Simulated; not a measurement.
# SnCN2H5, r2SCAN: a self-consistent calculation at fixed positions

Program: an electronic-structure code (development build), plane waves with its own PAW datasets. The system is an isolated atom, molecule or cluster in a periodic box.

## Input

Lengths are in Å, energies in eV and positions fractional. Keys for the starting density, mixing and convergence are left out.

```yaml
crystal:
  lattice:
    - [12.502428, 0.0, 0.0]
    - [0.0, 12.236411, 0.0]
    - [0.0, 0.0, 12.565977]
  atoms:
    - { symbol: Sn, position: [0.471123968, 0.456848385, 0.444361725] }
    - { symbol: C, position: [0.582982397, 0.427673573, 0.572408756], spin: 1.0 }
    - { symbol: "N", position: [0.504697122, 0.611662423, 0.381731899] }
    - { symbol: "N", position: [0.594015428, 0.648288654, 0.352864343] }
    - { symbol: H, position: [0.48548873, 0.361389076, 0.351638277] }
    - { symbol: H, position: [0.341469534, 0.456224993, 0.495018353] }
    - { symbol: H, position: [0.615326091, 0.351711346, 0.560821595] }
    - { symbol: H, position: [0.542949612, 0.425228732, 0.648361723] }
    - { symbol: H, position: [0.658530466, 0.598233841, 0.365504081] }
kpoints:
  mp_grid: { grid: [1, 1, 1], shift: [0.0, 0.0, 0.0] }
magnetization:
  spin_polarized: true
scf:
  occupations: { method: gaussian, width: 0.0289 }
hamiltonian:
  pseudopotentials: { kind: paw }
  xc: r2scan
basis:
  ecutwfc: 500
```

## Result

- Free energy: -7134.1394 eV per cell, -792.6822 eV per atom (its zero depends on the PAW datasets)
- Energy extrapolated to zero smearing: -7134.1394 eV per cell
- Valence electrons: 33
- k-points at the start of the run: 1
- Spin: collinear
- Total spin moment of the cell: about 1.0 μB

Electrons near each atom are the smooth valence density's integral over a sphere (radii in Å: Sn 1.40, C 1.06, N 1.02, H 0.66). The spheres may overlap, only waves up to 11 Å⁻¹ are summed, and the values aren't ionic charges. The spin moments are the program's own, from other spheres that don't overlap.

| Atom | Electrons | Spin moment, μB |
|---|---|---|
| Sn 1 | 12.60 | 0.00 |
| C 2 | 4.09 | 0.15 |
| N 3 | 5.27 | 0.01 |
| N 4 | 5.43 | 0.00 |
| H 5 | 0.68 | 0.00 |
| H 6 | 0.65 | 0.02 |
| H 7 | 0.96 | 0.00 |
| H 8 | 0.88 | 0.00 |
| H 9 | 0.97 | 0.00 |

Long-wave Fourier components of the smooth valence density, as its integral over the cell times exp(-iG·r), in electrons:

| h k l | d, Å | Re | Im |
|---|---|---|---|
| 0 0 1 | 12.566 | -26.3 | -10.6 |
| 1 0 0 | 12.502 | -29.2 | 3.15 |
| 0 1 0 | 12.236 | -26.7 | 0.29 |
| 1 0 1 | 8.863 | 24.0 | 8.02 |
| 1 0 -1 | 8.863 | 22.8 | -11.1 |
| 0 1 1 | 8.767 | 27.1 | 8.99 |
| 0 1 -1 | 8.767 | 16.6 | -6.26 |
| 1 1 0 | 8.745 | 21.7 | -1.52 |
| 1 -1 0 | 8.745 | 26.0 | -1.46 |
| 1 1 1 | 7.178 | -22.5 | -4.86 |
| 1 1 -1 | 7.178 | -14.3 | 3.29 |
| 1 -1 1 | 7.178 | -16.3 | -8.15 |
| 1 -1 -1 | 7.178 | -25.1 | 11.7 |
| 0 0 2 | 6.283 | 11.4 | 14.2 |

This state isn't known to be the ground state.
